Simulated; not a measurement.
# HSn2GaCaScPt2, a composed functional: a self-consistent calculation at fixed positions

Program: an electronic-structure code (development build), plane waves with its own PAW datasets. The cell is a stack of two films. It was generated, and needn't be a real material.

## Input

Lengths are in Å, energies in eV and positions fractional. Keys for the starting density, mixing and convergence are left out.

```yaml
crystal:
  lattice:
    - [4.522887, 0.066291, -0.017819]
    - [2.318851, 3.897568, -0.064437]
    - [-0.036939, -0.132917, 9.098396]
  atoms:
    - { symbol: H, position: [0.292609, 0.394448, 0.376866] }
    - { symbol: Sn, position: [0.979656, 0.064291, 0.115092] }
    - { symbol: Ga, position: [0.3184, 0.405306, 0.202644] }
    - { symbol: Ca, position: [0.625429, 0.736045, 0.39378] }
    - { symbol: Sc, position: [0.539691, 0.88238, 0.832684] }
    - { symbol: Sn, position: [0.862735, 0.235211, 0.622721] }
    - { symbol: Pt, position: [0.198177, 0.551608, 0.718255] }
    - { symbol: Pt, position: [0.861919, 0.235189, 0.938257] }
kpoints:
  mp_grid: { grid: [5, 5, 2], shift: [0.0, 0.0, 0.0] }
magnetization:
  spin_polarized: false
scf:
  occupations: { method: gaussian, width: 0.0605 }
  lower_state_search: "off"
hamiltonian:
  pseudopotentials: { kind: paw }
  xc:
    exchange: { pbe: { weight: 1.0, kappa: 1.251, mu: 0.2443 } }
    correlation: { pbe: { weight: 1.0, beta: 0.0412 } }
basis:
  ecutwfc: 420
```

## Result

- Free energy: -45110.7130 eV per cell, -5638.8391 eV per atom (its zero depends on the PAW datasets)
- Energy extrapolated to zero smearing: -45110.7106 eV per cell
- Valence electrons: 99
- k-points at the start of the run: 26
- Spin: not polarised

Electrons near each atom are the smooth valence density's integral over a sphere (radii in Å: H 0.66, Sn 1.40, Ga 1.40, Ca 1.40, Sc 1.40, Pt 1.40). The spheres may overlap, only waves up to 11 Å⁻¹ are summed, and the values aren't ionic charges.

| Atom | Electrons |
|---|---|
| H 1 | 0.69 |
| Sn 2 | 14.72 |
| Ga 3 | 12.27 |
| Ca 4 | 8.45 |
| Sc 5 | 9.62 |
| Sn 6 | 12.43 |
| Pt 7 | 17.05 |
| Pt 8 | 18.62 |

Long-wave Fourier components of the smooth valence density, as its integral over the cell times exp(-iG·r), in electrons:

| h k l | d, Å | Re | Im |
|---|---|---|---|
| 0 0 1 | 9.095 | 13.6 | 14.2 |
| 0 0 2 | 4.548 | -12.8 | -7.90 |
| 1 1 0 | 3.953 | 15.6 | -0.56 |
| 0 1 0 | 3.862 | -5.52 | -17.2 |
| 1 0 0 | 3.853 | 12.5 | 2.75 |
| 1 1 -1 | 3.654 | 8.55 | -4.73 |
| 1 1 1 | 3.598 | 13.0 | -0.71 |
| 0 1 -1 | 3.592 | 11.6 | -9.30 |
| 1 0 1 | 3.558 | 4.33 | 8.12 |
| 1 0 -1 | 3.538 | 12.3 | -3.67 |
| 0 1 1 | 3.518 | 9.18 | -15.2 |
| 0 0 3 | 3.032 | 0.83 | 0.40 |
| 1 1 -2 | 3.015 | -1.82 | -5.99 |
| 0 1 -2 | 2.986 | 28.6 | -12.1 |

This state isn't known to be the ground state.
